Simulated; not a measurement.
# ErSi2, a composed functional: a self-consistent calculation at fixed positions

Program: an electronic-structure code (development build), plane waves with its own PAW datasets. The cell is a known structure type with other elements put in, at an estimated volume. It was generated, and needn't be a real material.

## Input

Lengths are in Å, energies in eV and positions fractional. Keys for the starting density, mixing and convergence are left out.

```yaml
crystal:
  lattice:
    - [1.91563722, 3.31798047, 0.0]
    - [-1.91563722, 3.31798047, 0.0]
    - [0.0, 0.0, 4.16746238]
  atoms:
    - { symbol: Er, position: [0.0, 0.0, 0.0] }
    - { symbol: Si, position: [0.3333, 0.3334, 0.5] }
    - { symbol: Si, position: [0.6666, 0.6667, 0.5] }
kpoints:
  mp_grid: { grid: [5, 5, 4], shift: [0.0, 0.0, 0.0] }
magnetization:
  spin_polarized: false
scf:
  occupations: { method: fermi_dirac }
  lower_state_search: "off"
hamiltonian:
  pseudopotentials: { kind: paw }
  xc: { exchange: { b88: 0.26, pbe: 0.74 }, correlation: lda }
basis:
  ecutwfc: 420
```

## Result

- Free energy: -13475.9594 eV per cell, -4491.9865 eV per atom (its zero depends on the PAW datasets)
- Energy extrapolated to zero smearing: -13475.7293 eV per cell
- Valence electrons: 30
- k-points at the start of the run: 27
- Spin: not polarised

Electrons near each atom are the smooth valence density's integral over a sphere (radii in Å: Er 1.40, Si 1.40). The spheres may overlap, only waves up to 11 Å⁻¹ are summed, and the values aren't ionic charges.

| Atom | Electrons |
|---|---|
| Er 1 | 20.16 |
| Si 2 | 3.97 |
| Si 3 | 3.97 |

Long-wave Fourier components of the smooth valence density, as its integral over the cell times exp(-iG·r), in electrons:

| h k l | d, Å | Re | Im |
|---|---|---|---|
| 0 0 1 | 4.168 | 13.1 | 0.00 |
| 0 1 0 | 3.318 | 14.0 | 0.00 |
| 1 0 0 | 3.318 | 14.0 | 0.00 |
| 1 1 0 | 3.318 | 14.0 | 0.00 |
| 0 1 1 | 2.596 | 13.9 | 0.00 |
| 0 1 -1 | 2.596 | 13.9 | 0.00 |
| 1 0 1 | 2.596 | 13.9 | 0.00 |
| 1 0 -1 | 2.596 | 13.9 | 0.00 |
| 1 1 1 | 2.596 | 13.9 | 0.00 |
| 1 1 -1 | 2.596 | 13.9 | 0.00 |
| 0 0 2 | 2.084 | 11.0 | 0.00 |
| 1 -1 0 | 1.916 | 9.68 | 0.00 |
| 1 2 0 | 1.916 | 9.68 | 0.00 |
| 2 1 0 | 1.916 | 9.68 | 0.00 |

This state isn't known to be the ground state.
